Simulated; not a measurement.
# Ba2Ge10, r2SCAN: a self-consistent calculation at fixed positions

Program: an electronic-structure code (development build), plane waves with its own PAW datasets. The cell is a crystal's, with a point defect. It was generated, and needn't be a real material.

## Input

Lengths are in Å, energies in eV and positions fractional. Keys for the starting density, mixing and convergence are left out.

```yaml
crystal:
  lattice:
    - [-0.009194, 4.849415, -0.007051]
    - [8.282438, -0.015739, -0.031133]
    - [4.162224, 2.426765, -6.848881]
  atoms:
    - { symbol: Ba, position: [0.026263, 0.749008, 0.459016] }
    - { symbol: Ge, position: [0.964438, 0.22583, 0.5437] }
    - { symbol: Ge, position: [0.266803, 0.075077, 0.907355] }
    - { symbol: Ge, position: [0.68801, 0.955017, 0.095686] }
    - { symbol: Ge, position: [0.880114, 0.738031, 0.892433] }
    - { symbol: Ge, position: [0.878603, 0.417714, 0.884132] }
    - { symbol: Ge, position: [0.202611, 0.576405, 0.110518] }
    - { symbol: Ge, position: [0.176296, 0.273129, 0.110532] }
    - { symbol: Ge, position: [0.363361, 0.396468, 0.763756] }
    - { symbol: Ge, position: [0.364876, 0.866618, 0.766647] }
    - { symbol: Ge, position: [0.630823, 0.137621, 0.244057] }
    - { symbol: Ba, position: [0.65841, 0.588413, 0.286619] }
kpoints:
  mp_grid: { grid: [4, 3, 3], shift: [0.5, 0.5, 0.0] }
magnetization:
  spin_polarized: false
scf:
  occupations: { method: cold, width: 0.0159 }
  lower_state_search: "off"
hamiltonian:
  pseudopotentials: { kind: paw }
  xc: r2scan
basis:
  ecutwfc: 500
```

## Result

- Free energy: -54951.6357 eV per cell, -4579.3030 eV per atom (its zero depends on the PAW datasets)
- Energy extrapolated to zero smearing: -54951.6358 eV per cell
- Valence electrons: 160
- k-points at the start of the run: 18
- Spin: not polarised

Electrons near each atom are the smooth valence density's integral over a sphere (radii in Å: Ba 1.40, Ge 1.40). The spheres may overlap, only waves up to 11 Å⁻¹ are summed, and the values aren't ionic charges.

| Atom | Electrons |
|---|---|
| Ba 1 | 7.42 |
| Ge 2 | 12.42 |
| Ge 3 | 13.00 |
| Ge 4 | 13.11 |
| Ge 5 | 13.15 |
| Ge 6 | 13.09 |
| Ge 7 | 13.20 |
| Ge 8 | 13.15 |
| Ge 9 | 13.26 |
| Ge 10 | 13.01 |
| Ge 11 | 12.99 |
| Ba 12 | 7.74 |

Long-wave Fourier components of the smooth valence density, as its integral over the cell times exp(-iG·r), in electrons:

| h k l | d, Å | Re | Im |
|---|---|---|---|
| 0 1 1 | 7.106 | -4.37 | -1.30 |
| 0 1 0 | 7.059 | 0.22 | -11.2 |
| 0 0 1 | 6.830 | 42.0 | 6.47 |
| 1 0 1 | 4.574 | 15.7 | -4.46 |
| 1 0 0 | 4.566 | 10.4 | -8.68 |
| 1 -1 0 | 4.192 | -7.99 | 8.94 |
| 1 1 1 | 4.178 | -3.66 | 9.81 |
| 0 2 1 | 4.141 | -17.2 | 2.35 |
| 0 1 2 | 4.003 | -10.0 | -3.88 |
| 0 1 -1 | 3.977 | 5.58 | 7.55 |
| 1 -1 -1 | 3.575 | -18.0 | -8.39 |
| 1 1 2 | 3.574 | 14.5 | -13.1 |
| 1 -1 1 | 3.571 | 19.4 | 2.98 |
| 1 1 0 | 3.554 | -23.7 | 4.29 |

This state isn't known to be the ground state.
